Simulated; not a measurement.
# Ni2Al2C2, PBE: a self-consistent calculation at fixed positions

Program: an electronic-structure code (development build), plane waves with its own PAW datasets. The cell is a known structure type with other elements put in, at an estimated volume. It was generated, and needn't be a real material.

## Input

Lengths are in Å, energies in eV and positions fractional. Keys for the starting density, mixing and convergence are left out.

```yaml
crystal:
  lattice:
    - [0.0, 3.402237, 0.0]
    - [3.402237, 0.0, 0.0]
    - [1.701119, 1.701119, -5.855569]
  atoms:
    - { symbol: Ni, position: [0.5829, 0.5829, 0.8342] }
    - { symbol: Ni, position: [0.3329, 0.8329, 0.3342] }
    - { symbol: Al, position: [0.1686, 0.1686, 0.6628] }
    - { symbol: Al, position: [0.9186, 0.4186, 0.1628] }
    - { symbol: C, position: [0.0, 0.0, 0.0] }
    - { symbol: C, position: [0.75, 0.25, 0.5] }
kpoints:
  mp_grid: { grid: [6, 6, 3], shift: [0.5, 0.5, 0.0] }
magnetization:
  spin_polarized: false
scf:
  occupations: { method: fermi_dirac }
  lower_state_search: "off"
hamiltonian:
  pseudopotentials: { kind: paw }
  xc: pbe
basis:
  ecutwfc: 420
```

## Result

- Free energy: -13252.1804 eV per cell, -2208.6967 eV per atom (its zero depends on the PAW datasets)
- Energy extrapolated to zero smearing: -13252.1227 eV per cell
- Valence electrons: 50
- k-points at the start of the run: 33
- Spin: not polarised

Electrons near each atom are the smooth valence density's integral over a sphere (radii in Å: Ni 1.38, Al 1.40, C 1.06). The spheres may overlap, only waves up to 11 Å⁻¹ are summed, and the values aren't ionic charges.

| Atom | Electrons |
|---|---|
| Ni 1 | 17.45 |
| Ni 2 | 17.45 |
| Al 3 | 3.11 |
| Al 4 | 3.11 |
| C 5 | 3.73 |
| C 6 | 3.73 |

Long-wave Fourier components of the smooth valence density, as its integral over the cell times exp(-iG·r), in electrons:

| h k l | d, Å | Re | Im |
|---|---|---|---|
| 0 1 1 | 3.267 | -2.88 | -15.7 |
| 1 0 1 | 3.267 | -15.7 | 2.88 |
| 0 1 0 | 3.267 | -2.88 | 15.7 |
| 1 0 0 | 3.267 | -15.7 | -2.88 |
| 0 0 2 | 2.928 | -8.92 | 22.6 |
| 0 1 2 | 2.565 | -10.9 | -14.2 |
| 0 1 -1 | 2.565 | -10.9 | 14.2 |
| 1 0 2 | 2.565 | 14.2 | -10.9 |
| 1 0 -1 | 2.565 | 14.2 | 10.9 |
| 1 1 0 | 2.225 | 14.6 | -19.7 |
| 1 1 2 | 2.225 | 14.6 | 19.7 |
| 1 -1 1 | 2.225 | 14.6 | 19.7 |
| 1 -1 -1 | 2.225 | 14.6 | -19.7 |
| 0 1 -2 | 1.929 | 14.8 | -4.60 |

This state isn't known to be the ground state.
